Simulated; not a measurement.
# Bi2Cs2Br6, a composed functional: a self-consistent calculation at fixed positions

Program: an electronic-structure code (development build), plane waves with its own PAW datasets. The cell is a known structure type with other elements put in, at an estimated volume. It was generated, and needn't be a real material.

## Input

Lengths are in Å, energies in eV and positions fractional. Keys for the starting density, mixing and convergence are left out.

```yaml
crystal:
  lattice:
    - [3.968767, 6.874104, 0.0]
    - [-3.968767, 6.874104, 0.0]
    - [0.0, 0.0, 6.626845]
  atoms:
    - { symbol: Bi, position: [0.0, 0.0, 0.0] }
    - { symbol: Bi, position: [0.0, 0.0, 0.5] }
    - { symbol: Cs, position: [0.3333, 0.3334, 0.75] }
    - { symbol: Cs, position: [0.6666, 0.6667, 0.25] }
    - { symbol: Br, position: [0.16, 0.16, 0.25] }
    - { symbol: Br, position: [0.84, 0.32, 0.75] }
    - { symbol: Br, position: [0.68, 0.16, 0.25] }
    - { symbol: Br, position: [0.84, 0.84, 0.75] }
    - { symbol: Br, position: [0.16, 0.68, 0.25] }
    - { symbol: Br, position: [0.32, 0.84, 0.75] }
kpoints:
  mp_grid: { grid: [3, 3, 3], shift: [0.0, 0.0, 0.0] }
magnetization:
  spin_polarized: false
scf:
  occupations: { method: fermi_dirac }
  lower_state_search: "off"
hamiltonian:
  pseudopotentials: { kind: paw }
  xc: { exchange: r2scan, correlation: pbe }
basis:
  ecutwfc: 500
```

## Result

- Free energy: -52951.5827 eV per cell, -5295.1583 eV per atom (its zero depends on the PAW datasets)
- Energy extrapolated to zero smearing: -52951.4839 eV per cell
- Valence electrons: 90
- k-points at the start of the run: 8
- Spin: not polarised

Electrons near each atom are the smooth valence density's integral over a sphere (radii in Å: Bi 1.40, Cs 1.40, Br 1.40). The spheres may overlap, only waves up to 11 Å⁻¹ are summed, and the values aren't ionic charges.

| Atom | Electrons |
|---|---|
| Bi 1 | 12.84 |
| Bi 2 | 12.84 |
| Cs 3 | 6.68 |
| Cs 4 | 6.68 |
| Br 5 | 6.20 |
| Br 6 | 6.20 |
| Br 7 | 6.20 |
| Br 8 | 6.20 |
| Br 9 | 6.20 |
| Br 10 | 6.20 |

Long-wave Fourier components of the smooth valence density, as its integral over the cell times exp(-iG·r), in electrons:

| h k l | d, Å | Re | Im |
|---|---|---|---|
| 0 1 0 | 6.874 | 26.5 | 0.00 |
| 1 0 0 | 6.874 | 26.5 | 0.00 |
| 1 1 0 | 6.874 | 26.5 | 0.00 |
| 0 1 1 | 4.771 | 1.62 | 0.00 |
| 0 1 -1 | 4.771 | -1.62 | 0.00 |
| 1 0 1 | 4.771 | 1.62 | 0.00 |
| 1 0 -1 | 4.771 | -1.62 | 0.00 |
| 1 1 1 | 4.771 | -1.62 | 0.00 |
| 1 1 -1 | 4.771 | 1.62 | 0.00 |
| 1 -1 0 | 3.969 | 20.9 | 0.01 |
| 1 2 0 | 3.969 | 20.9 | 0.00 |
| 2 1 0 | 3.969 | 20.9 | 0.00 |
| 0 2 0 | 3.437 | 3.52 | 0.00 |
| 2 0 0 | 3.437 | 3.52 | 0.00 |

This state isn't known to be the ground state.
